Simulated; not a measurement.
# Cs2YCl6Na, r2SCAN: a self-consistent calculation at fixed positions

Program: an electronic-structure code (development build), plane waves with its own PAW datasets. The cell is strained, with displaced atoms. It was generated, and needn't be a real material.

## Input

Lengths are in Å, energies in eV and positions fractional. Keys for the starting density, mixing and convergence are left out.

```yaml
crystal:
  lattice:
    - [0.015915, 5.361355, 5.520425]
    - [5.355579, 0.07211, 5.464229]
    - [5.407453, 5.357033, 0.020236]
  atoms:
    - { symbol: Cs, position: [0.26308, 0.232397, 0.273296] }
    - { symbol: Cs, position: [0.727913, 0.791218, 0.726467] }
    - { symbol: "Y", position: [0.985139, 0.993778, 0.998308] }
    - { symbol: Cl, position: [0.740381, 0.257964, 0.237691] }
    - { symbol: Cl, position: [0.302053, 0.674779, 0.28836] }
    - { symbol: Cl, position: [0.280121, 0.726861, 0.748917] }
    - { symbol: Cl, position: [0.802253, 0.23489, 0.728803] }
    - { symbol: Cl, position: [0.230001, 0.268331, 0.754873] }
    - { symbol: Cl, position: [0.758028, 0.786995, 0.243362] }
    - { symbol: Na, position: [0.497653, 0.458129, 0.531734] }
kpoints:
  mp_grid: { grid: [3, 3, 3], shift: [0.5, 0.5, 0.5] }
magnetization:
  spin_polarized: false
scf:
  occupations: { method: gaussian, width: 0.0341 }
  lower_state_search: "off"
hamiltonian:
  pseudopotentials: { kind: paw }
  xc: r2scan
basis:
  ecutwfc: 500
```

## Result

- Free energy: -23244.5794 eV per cell, -2324.4579 eV per atom (its zero depends on the PAW datasets)
- Energy extrapolated to zero smearing: -23244.5794 eV per cell
- Valence electrons: 80
- k-points at the start of the run: 14
- Spin: not polarised

Electrons near each atom are the smooth valence density's integral over a sphere (radii in Å: Cs 1.40, Y 1.40, Cl 1.28, Na 1.40). The spheres may overlap, only waves up to 11 Å⁻¹ are summed, and the values aren't ionic charges.

| Atom | Electrons |
|---|---|
| Cs 1 | 6.67 |
| Cs 2 | 6.67 |
| Y 3 | 8.83 |
| Cl 4 | 6.25 |
| Cl 5 | 6.24 |
| Cl 6 | 6.24 |
| Cl 7 | 6.31 |
| Cl 8 | 6.25 |
| Cl 9 | 6.31 |
| Na 10 | 8.48 |

Long-wave Fourier components of the smooth valence density, as the integral over the cell of the density times exp(-iG·r), in electrons:

| h k l | d, Å | Re | Im |
|---|---|---|---|
| 1 1 1 | 6.268 | 3.61 | 0.21 |
| 1 0 0 | 6.242 | -1.40 | 0.58 |
| 0 0 1 | 6.237 | -2.62 | 1.79 |
| 0 1 0 | 6.156 | 0.53 | -2.73 |
| 1 1 0 | 5.482 | 15.1 | 4.72 |
| 0 1 1 | 5.373 | 14.9 | 1.44 |
| 1 0 1 | 5.322 | 16.4 | 3.62 |
| 1 0 -1 | 3.850 | 12.7 | 0.61 |
| 2 1 1 | 3.846 | 13.8 | 6.57 |
| 1 2 1 | 3.824 | 12.8 | 6.38 |
| 1 1 2 | 3.806 | 13.0 | -0.56 |
| 0 1 -1 | 3.792 | 13.0 | 1.57 |
| 1 -1 0 | 3.757 | 14.2 | 7.69 |
| 2 1 0 | 3.306 | -2.53 | -0.93 |

This state isn't known to be the ground state.
